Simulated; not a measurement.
# YbGe2Al2, a composed functional: a self-consistent calculation at fixed positions

Program: an electronic-structure code (development build), plane waves with its own PAW datasets. The cell matches entry 1519095 of the Crystallography Open Database, at 1.013 times its volume per atom.

## Input

Lengths are in Å, energies in eV and positions fractional. Keys for the starting density, mixing and convergence are left out.

```yaml
crystal:
  lattice:
    - [2.098542, 3.634781, 0.0]
    - [-2.098542, 3.634781, 0.0]
    - [0.0, 0.0, 7.09959]
  atoms:
    - { symbol: Yb, position: [0.0, 0.0, 0.0] }
    - { symbol: Ge, position: [0.33333, 0.33334, 0.2585] }
    - { symbol: Ge, position: [0.66667, 0.66666, 0.7415] }
    - { symbol: Al, position: [0.33333, 0.33334, 0.6323] }
    - { symbol: Al, position: [0.66667, 0.66666, 0.3677] }
kpoints:
  mp_grid: { grid: [5, 5, 3], shift: [0.0, 0.0, 0.0] }
magnetization:
  spin_polarized: false
scf:
  occupations: { method: fermi_dirac }
  lower_state_search: "off"
hamiltonian:
  pseudopotentials: { kind: paw }
  xc:
    exchange: { pbe: { weight: 1.0, kappa: 0.845, mu: 0.2179 } }
    correlation: lda
basis:
  ecutwfc: 420
```

## Result

- Free energy: -23639.9468 eV per cell, -4727.9894 eV per atom (its zero depends on the PAW datasets)
- Energy extrapolated to zero smearing: -23639.8988 eV per cell
- Valence electrons: 58
- k-points at the start of the run: 12
- Spin: not polarised

Electrons near each atom are the smooth valence density's integral over a sphere (radii in Å: Yb 1.40, Ge 1.40, Al 1.40). The spheres may overlap, only waves up to 11 Å⁻¹ are summed, and the values aren't ionic charges.

| Atom | Electrons |
|---|---|
| Yb 1 | 22.07 |
| Ge 2 | 13.29 |
| Ge 3 | 13.29 |
| Al 4 | 2.15 |
| Al 5 | 2.15 |

Long-wave Fourier components of the smooth valence density, as its integral over the cell times exp(-iG·r), in electrons:

| h k l | d, Å | Re | Im |
|---|---|---|---|
| 0 0 1 | 7.100 | 17.6 | 0.00 |
| 1 1 0 | 3.635 | 6.39 | 0.00 |
| 0 1 0 | 3.635 | 6.39 | 0.00 |
| 1 0 0 | 3.635 | 6.39 | 0.00 |
| 0 0 2 | 3.550 | -3.48 | 0.00 |
| 0 1 1 | 3.235 | 1.41 | 0.00 |
| 0 1 -1 | 3.235 | 35.0 | 0.00 |
| 1 0 1 | 3.235 | 1.41 | 0.00 |
| 1 0 -1 | 3.235 | 35.0 | 0.00 |
| 1 1 1 | 3.235 | 35.0 | 0.00 |
| 1 1 -1 | 3.235 | 1.41 | 0.00 |
| 0 1 2 | 2.540 | 24.8 | 0.00 |
| 0 1 -2 | 2.540 | 22.2 | 0.00 |
| 1 0 2 | 2.540 | 24.8 | 0.00 |

This state isn't known to be the ground state.
